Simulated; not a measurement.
# Br4Nd4Se4, r2SCAN: a self-consistent calculation at fixed positions

Program: an electronic-structure code (development build), plane waves with its own PAW datasets. The cell is a known structure type with other elements put in, at an estimated volume. It was generated, and needn't be a real material.

## Input

Lengths are in Å, energies in eV and positions fractional. Keys for the starting density, mixing and convergence are left out.

```yaml
crystal:
  lattice:
    - [7.000701, 0.0, 0.0]
    - [-1.124046, 6.879208, 0.0]
    - [0.0, 0.0, 7.111663]
  atoms:
    - { symbol: Br, position: [0.0847, 0.2872, 0.116] }
    - { symbol: Br, position: [0.9153, 0.2128, 0.616] }
    - { symbol: Br, position: [0.9153, 0.7128, 0.884] }
    - { symbol: Br, position: [0.0847, 0.7872, 0.384] }
    - { symbol: Nd, position: [0.3177, 0.2106, 0.4647] }
    - { symbol: Nd, position: [0.6823, 0.2894, 0.9647] }
    - { symbol: Nd, position: [0.6823, 0.7894, 0.5353] }
    - { symbol: Nd, position: [0.3177, 0.7106, 0.0353] }
    - { symbol: Se, position: [0.5543, 0.0083, 0.2396] }
    - { symbol: Se, position: [0.4457, 0.4917, 0.7396] }
    - { symbol: Se, position: [0.4457, 0.9917, 0.7604] }
    - { symbol: Se, position: [0.5543, 0.5083, 0.2604] }
kpoints:
  mp_grid: { grid: [3, 3, 3], shift: [0.0, 0.0, 0.0] }
magnetization:
  spin_polarized: false
scf:
  occupations: { method: fermi_dirac, width: 0.0347 }
  lower_state_search: standard
hamiltonian:
  pseudopotentials: { kind: paw }
  xc: r2scan
basis:
  ecutwfc: 500
```

## Result

- Free energy: -62478.0335 eV per cell, -5206.5028 eV per atom (its zero depends on the PAW datasets)
- Energy extrapolated to zero smearing: -62477.8724 eV per cell
- Valence electrons: 148
- k-points at the start of the run: 10
- Spin: not polarised

Electrons near each atom are the smooth valence density's integral over a sphere (radii in Å: Br 1.40, Nd 1.40, Se 1.40). The spheres may overlap, only waves up to 11 Å⁻¹ are summed, and the values aren't ionic charges.

| Atom | Electrons |
|---|---|
| Br 1 | 6.13 |
| Br 2 | 6.13 |
| Br 3 | 6.13 |
| Br 4 | 6.13 |
| Nd 5 | 11.48 |
| Nd 6 | 11.48 |
| Nd 7 | 11.48 |
| Nd 8 | 11.48 |
| Se 9 | 15.25 |
| Se 10 | 15.25 |
| Se 11 | 15.25 |
| Se 12 | 15.25 |

Long-wave Fourier components of the smooth valence density, as its integral over the cell times exp(-iG·r), in electrons:

| h k l | d, Å | Re | Im |
|---|---|---|---|
| 1 0 0 | 6.909 | -54.5 | 0.00 |
| 1 0 1 | 4.955 | 3.51 | 0.00 |
| 1 0 -1 | 4.955 | -3.51 | 0.00 |
| 0 1 1 | 4.944 | -9.54 | 0.00 |
| 0 1 -1 | 4.944 | -9.54 | 0.00 |
| 1 -1 1 | 4.261 | -26.9 | 0.00 |
| 1 -1 -1 | 4.261 | -26.9 | 0.00 |
| 1 1 1 | 3.817 | 20.5 | 0.00 |
| 1 1 -1 | 3.817 | 20.5 | 0.00 |
| 0 0 2 | 3.556 | -18.2 | 0.00 |
| 2 0 0 | 3.454 | 24.2 | 0.00 |
| 0 2 0 | 3.440 | 7.79 | 0.00 |
| 1 -2 0 | 3.299 | -35.6 | 0.00 |
| 1 0 2 | 3.162 | 33.2 | 0.00 |

This state isn't known to be the ground state.
